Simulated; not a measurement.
# Lu4Rh4In4, PBE: a self-consistent calculation at fixed positions

Program: an electronic-structure code (development build), plane waves with its own PAW datasets. The cell is a crystal's, with a point defect. It was generated, and needn't be a real material.

## Input

Lengths are in Å, energies in eV and positions fractional. Keys for the starting density, mixing and convergence are left out.

```yaml
crystal:
  lattice:
    - [6.580475, -0.093223, -0.13287]
    - [-0.055791, 3.971132, -0.031726]
    - [-0.163262, -0.065139, 8.41911]
  atoms:
    - { symbol: Lu, position: [0.044824, 0.242376, 0.826527] }
    - { symbol: Lu, position: [0.4445, 0.739786, 0.325308] }
    - { symbol: Rh, position: [0.550152, 0.232671, 0.668174] }
    - { symbol: Lu, position: [0.978486, 0.760182, 0.179199] }
    - { symbol: In, position: [0.14522, 0.208775, 0.435947] }
    - { symbol: In, position: [0.359175, 0.757662, 0.935411] }
    - { symbol: In, position: [0.638251, 0.23969, 0.061462] }
    - { symbol: In, position: [0.864716, 0.760508, 0.554362] }
    - { symbol: Rh, position: [0.742358, 0.213243, 0.349243] }
    - { symbol: Lu, position: [0.736696, 0.74336, 0.865686] }
    - { symbol: Rh, position: [0.236798, 0.238788, 0.149233] }
    - { symbol: Rh, position: [0.257049, 0.786189, 0.626371] }
kpoints:
  mp_grid: { grid: [3, 5, 2], shift: [0.0, 0.5, 0.5] }
magnetization:
  spin_polarized: false
scf:
  occupations: { method: fermi_dirac }
  lower_state_search: "off"
hamiltonian:
  pseudopotentials: { kind: paw }
  xc: pbe
basis:
  ecutwfc: 420
```

## Result

- Free energy: -106933.1008 eV per cell, -8911.0917 eV per atom (its zero depends on the PAW datasets)
- Energy extrapolated to zero smearing: -106932.9542 eV per cell
- Valence electrons: 220
- k-points at the start of the run: 15
- Spin: not polarised

Electrons near each atom are the smooth valence density's integral over a sphere (radii in Å: Lu 1.40, Rh 1.40, In 1.40). The spheres may overlap, only waves up to 11 Å⁻¹ are summed, and the values aren't ionic charges.

| Atom | Electrons |
|---|---|
| Lu 1 | 23.05 |
| Lu 2 | 23.08 |
| Rh 3 | 16.10 |
| Lu 4 | 23.19 |
| In 5 | 11.96 |
| In 6 | 11.84 |
| In 7 | 11.97 |
| In 8 | 11.78 |
| Rh 9 | 16.50 |
| Lu 10 | 23.46 |
| Rh 11 | 16.65 |
| Rh 12 | 16.49 |

Long-wave Fourier components of the smooth valence density, as its integral over the cell times exp(-iG·r), in electrons:

| h k l | d, Å | Re | Im |
|---|---|---|---|
| 0 0 1 | 8.413 | 6.82 | -4.74 |
| 1 0 0 | 6.575 | 6.26 | 0.56 |
| 1 0 -1 | 5.284 | 18.1 | 4.69 |
| 1 0 1 | 5.083 | 2.31 | 9.89 |
| 0 0 2 | 4.207 | -26.3 | 13.6 |
| 0 1 0 | 3.970 | 12.5 | 13.9 |
| 0 1 -1 | 3.613 | -10.4 | 0.60 |
| 1 0 -2 | 3.609 | 15.5 | 8.05 |
| 0 1 1 | 3.567 | 1.49 | -0.21 |
| 1 0 2 | 3.481 | -25.9 | -5.20 |
| 1 -1 0 | 3.442 | 7.44 | 5.32 |
| 1 1 0 | 3.356 | -1.71 | -9.33 |
| 2 0 0 | 3.287 | -2.60 | -5.08 |
| 1 -1 -1 | 3.193 | 21.5 | -6.63 |

This state isn't known to be the ground state.
